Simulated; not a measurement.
# Cu4O8Rb4Br, a composed functional: a self-consistent calculation at fixed positions

Program: an electronic-structure code (development build), plane waves with its own PAW datasets. The cell is a crystal's, with a point defect. It was generated, and needn't be a real material.

## Input

Lengths are in Å, energies in eV and positions fractional. Keys for the starting density, mixing and convergence are left out.

```yaml
crystal:
  lattice:
    - [5.049362, 0.077284, 5.658046]
    - [2.438868, -6.267136, -0.009998]
    - [4.844864, -0.022106, -5.478027]
  atoms:
    - { symbol: Cu, position: [0.105907, 0.007995, 0.871439] }
    - { symbol: Cu, position: [0.61067, 0.990777, 0.387141] }
    - { symbol: Cu, position: [0.377, 0.974942, 0.642689] }
    - { symbol: Cu, position: [0.873336, 0.991541, 0.1276] }
    - { symbol: O, position: [0.024198, 0.801099, 0.016801] }
    - { symbol: O, position: [0.578421, 0.773355, 0.563126] }
    - { symbol: O, position: [0.202741, 0.218838, 0.698433] }
    - { symbol: O, position: [0.684896, 0.208714, 0.210081] }
    - { symbol: O, position: [0.459162, 0.192869, 0.475977] }
    - { symbol: O, position: [0.93189, 0.21352, 0.973372] }
    - { symbol: O, position: [0.265206, 0.80329, 0.811873] }
    - { symbol: O, position: [0.832135, 0.767528, 0.300978] }
    - { symbol: Rb, position: [0.275195, 0.390284, 0.015311] }
    - { symbol: Rb, position: [0.789191, 0.412452, 0.524209] }
    - { symbol: Rb, position: [0.21458, 0.640409, 0.472153] }
    - { symbol: Rb, position: [0.716505, 0.609791, 0.955194] }
    - { symbol: Br, position: [0.357799, 0.916184, 0.162259] }
kpoints:
  mp_grid: { grid: [3, 3, 3], shift: [0.5, 0.5, 0.5] }
magnetization:
  spin_polarized: false
scf:
  occupations: { method: fermi_dirac }
  lower_state_search: "off"
hamiltonian:
  pseudopotentials: { kind: paw }
  xc:
    exchange: { pbe: { weight: 1.0, kappa: 0.801, mu: 0.1513 } }
    correlation: lda
basis:
  ecutwfc: 420
```

## Result

- Free energy: -46926.2782 eV per cell, -2760.3693 eV per atom (its zero depends on the PAW datasets)
- Energy extrapolated to zero smearing: -46926.1636 eV per cell
- Valence electrons: 167
- k-points at the start of the run: 14
- Spin: not polarised

Electrons near each atom are the smooth valence density's integral over a sphere (radii in Å: Cu 1.40, O 0.95, Rb 1.40, Br 1.40). The spheres may overlap, only waves up to 11 Å⁻¹ are summed, and the values aren't ionic charges.

| Atom | Electrons |
|---|---|
| Cu 1 | 19.51 |
| Cu 2 | 19.29 |
| Cu 3 | 18.94 |
| Cu 4 | 19.39 |
| O 5 | 5.57 |
| O 6 | 5.60 |
| O 7 | 5.50 |
| O 8 | 5.50 |
| O 9 | 5.52 |
| O 10 | 5.57 |
| O 11 | 5.61 |
| O 12 | 5.53 |
| Rb 13 | 7.48 |
| Rb 14 | 7.48 |
| Rb 15 | 7.51 |
| Rb 16 | 7.48 |
| Br 17 | 6.17 |

Long-wave Fourier components of the smooth valence density, as its integral over the cell times exp(-iG·r), in electrons:

| h k l | d, Å | Re | Im |
|---|---|---|---|
| 1 0 0 | 7.252 | -1.05 | -2.26 |
| 0 0 1 | 6.970 | 3.46 | -0.15 |
| 0 1 0 | 6.280 | 64.0 | 8.59 |
| 1 0 -1 | 5.565 | 3.42 | -4.93 |
| 1 1 0 | 5.544 | -1.61 | -6.26 |
| 0 1 1 | 5.496 | 4.11 | -4.30 |
| 1 0 1 | 4.617 | 87.0 | 0.05 |
| 1 1 1 | 4.584 | 85.8 | 1.91 |
| 1 -1 0 | 4.218 | -3.70 | -3.40 |
| 1 -1 -1 | 4.201 | 18.8 | -4.29 |
| 1 1 -1 | 4.129 | -8.65 | -0.80 |
| 0 1 -1 | 4.125 | 2.13 | -0.68 |
| 2 0 0 | 3.626 | -13.1 | 3.62 |
| 2 1 0 | 3.587 | 20.9 | 2.16 |

This state isn't known to be the ground state.
